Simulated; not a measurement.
# KBr, PBE: a self-consistent calculation at fixed positions

Program: an electronic-structure code (development build), plane waves with its own PAW datasets. The cell is a known structure type with other elements put in, then strained and with its atoms displaced. It was generated, and needn't be a real material.

## Input

Lengths are in Å, energies in eV and positions fractional. Keys for the starting density, mixing and convergence are left out.

```yaml
crystal:
  lattice:
    - [0.004163, 3.140707, 3.093986]
    - [3.167657, 0.065512, 3.032637]
    - [3.233903, 3.145604, -0.000734]
  atoms:
    - { symbol: K, position: [0.077944, 0.96469, 0.988906] }
    - { symbol: Br, position: [0.455037, 0.491647, 0.512871] }
kpoints:
  mp_grid: { grid: [5, 5, 5], shift: [0.0, 0.5, 0.0] }
magnetization:
  spin_polarized: false
scf:
  occupations: { method: fermi_dirac }
  lower_state_search: "off"
hamiltonian:
  pseudopotentials: { kind: paw }
  xc: pbe
basis:
  ecutwfc: 420
```

## Result

- Free energy: -4324.0198 eV per cell, -2162.0099 eV per atom (its zero depends on the PAW datasets)
- Energy extrapolated to zero smearing: -4324.0198 eV per cell
- Valence electrons: 16
- k-points at the start of the run: 63
- Spin: not polarised

Electrons near each atom are the smooth valence density's integral over a sphere (radii in Å: K 1.40, Br 1.40). The spheres may overlap, only waves up to 11 Å⁻¹ are summed, and the values aren't ionic charges.

| Atom | Electrons |
|---|---|
| K 1 | 7.92 |
| Br 2 | 6.18 |

Long-wave Fourier components of the smooth valence density, as its integral over the cell times exp(-iG·r), in electrons:

| h k l | d, Å | Re | Im |
|---|---|---|---|
| 1 1 1 | 3.632 | 1.96 | -2.15 |
| 0 0 1 | 3.631 | 1.94 | 0.73 |
| 1 0 0 | 3.627 | 1.42 | -3.87 |
| 0 1 0 | 3.532 | 1.85 | 1.07 |
| 0 1 1 | 3.198 | 8.41 | 1.44 |
| 1 0 1 | 3.109 | 7.83 | -1.49 |
| 1 1 0 | 3.063 | 7.84 | -0.34 |
| 1 1 2 | 2.255 | 4.88 | -0.23 |
| 1 0 -1 | 2.235 | 4.21 | -1.43 |
| 1 -1 0 | 2.204 | 3.82 | -2.00 |
| 2 1 1 | 2.204 | 3.73 | -1.59 |
| 1 2 1 | 2.190 | 4.57 | 0.45 |
| 0 1 -1 | 2.160 | 4.42 | 0.66 |
| 0 1 2 | 1.935 | 2.00 | 1.05 |

This state isn't known to be the ground state.
